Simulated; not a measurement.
# Au3Sn3La3, PBE: a self-consistent calculation at fixed positions

Program: an electronic-structure code (development build), plane waves with its own PAW datasets. The cell is a known structure type with other elements put in, at an estimated volume. It was generated, and needn't be a real material.

## Input

Lengths are in Å, energies in eV and positions fractional. Keys for the starting density, mixing and convergence are left out.

```yaml
crystal:
  lattice:
    - [7.743551, 0.0, 0.0]
    - [-3.871775, 6.706113, 0.0]
    - [0.0, 0.0, 4.324243]
  atoms:
    - { symbol: Au, position: [0.0, 0.0, 0.5] }
    - { symbol: Sn, position: [0.245, 0.0, 0.0] }
    - { symbol: Sn, position: [0.755, 0.755, 0.0] }
    - { symbol: Sn, position: [0.0, 0.245, 0.0] }
    - { symbol: Au, position: [0.3333, 0.6667, 0.0] }
    - { symbol: Au, position: [0.6667, 0.3333, 0.0] }
    - { symbol: La, position: [0.585, 0.0, 0.5] }
    - { symbol: La, position: [0.415, 0.415, 0.5] }
    - { symbol: La, position: [0.0, 0.585, 0.5] }
kpoints:
  mp_grid: { grid: [3, 3, 4], shift: [0.0, 0.0, 0.5] }
magnetization:
  spin_polarized: false
scf:
  occupations: { method: gaussian, width: 0.149 }
  lower_state_search: "off"
hamiltonian:
  pseudopotentials: { kind: paw }
  xc: pbe
basis:
  ecutwfc: 420
```

## Result

- Free energy: -76277.7578 eV per cell, -8475.3064 eV per atom (its zero depends on the PAW datasets)
- Energy extrapolated to zero smearing: -76277.7084 eV per cell
- Valence electrons: 132
- k-points at the start of the run: 8
- Spin: not polarised

Electrons near each atom are the smooth valence density's integral over a sphere (radii in Å: Au 1.40, Sn 1.40, La 1.40). The spheres may overlap, only waves up to 11 Å⁻¹ are summed, and the values aren't ionic charges.

| Atom | Electrons |
|---|---|
| Au 1 | 17.96 |
| Sn 2 | 12.30 |
| Sn 3 | 12.30 |
| Sn 4 | 12.30 |
| Au 5 | 17.92 |
| Au 6 | 17.92 |
| La 7 | 8.22 |
| La 8 | 8.22 |
| La 9 | 8.22 |

Long-wave Fourier components of the smooth valence density, as the integral over the cell of the density times exp(-iG·r), in electrons:

| h k l | d, Å | Re | Im |
|---|---|---|---|
| 0 1 0 | 6.706 | 6.79 | 0.00 |
| 1 0 0 | 6.706 | 6.79 | 0.00 |
| 1 -1 0 | 6.706 | 6.78 | 0.00 |
| 0 0 1 | 4.324 | 27.0 | 0.00 |
| 1 1 0 | 3.872 | 26.0 | -8.23 |
| 1 -2 0 | 3.872 | 26.0 | -8.23 |
| 2 -1 0 | 3.872 | 26.0 | 8.23 |
| 0 1 1 | 3.634 | -13.2 | 0.00 |
| 0 1 -1 | 3.634 | -13.2 | 0.00 |
| 1 0 1 | 3.634 | -13.2 | 0.00 |
| 1 0 -1 | 3.634 | -13.2 | 0.00 |
| 1 -1 1 | 3.634 | -13.3 | 0.00 |
| 1 -1 -1 | 3.634 | -13.3 | 0.00 |
| 0 2 0 | 3.353 | 0.27 | 0.00 |

This state isn't known to be the ground state.
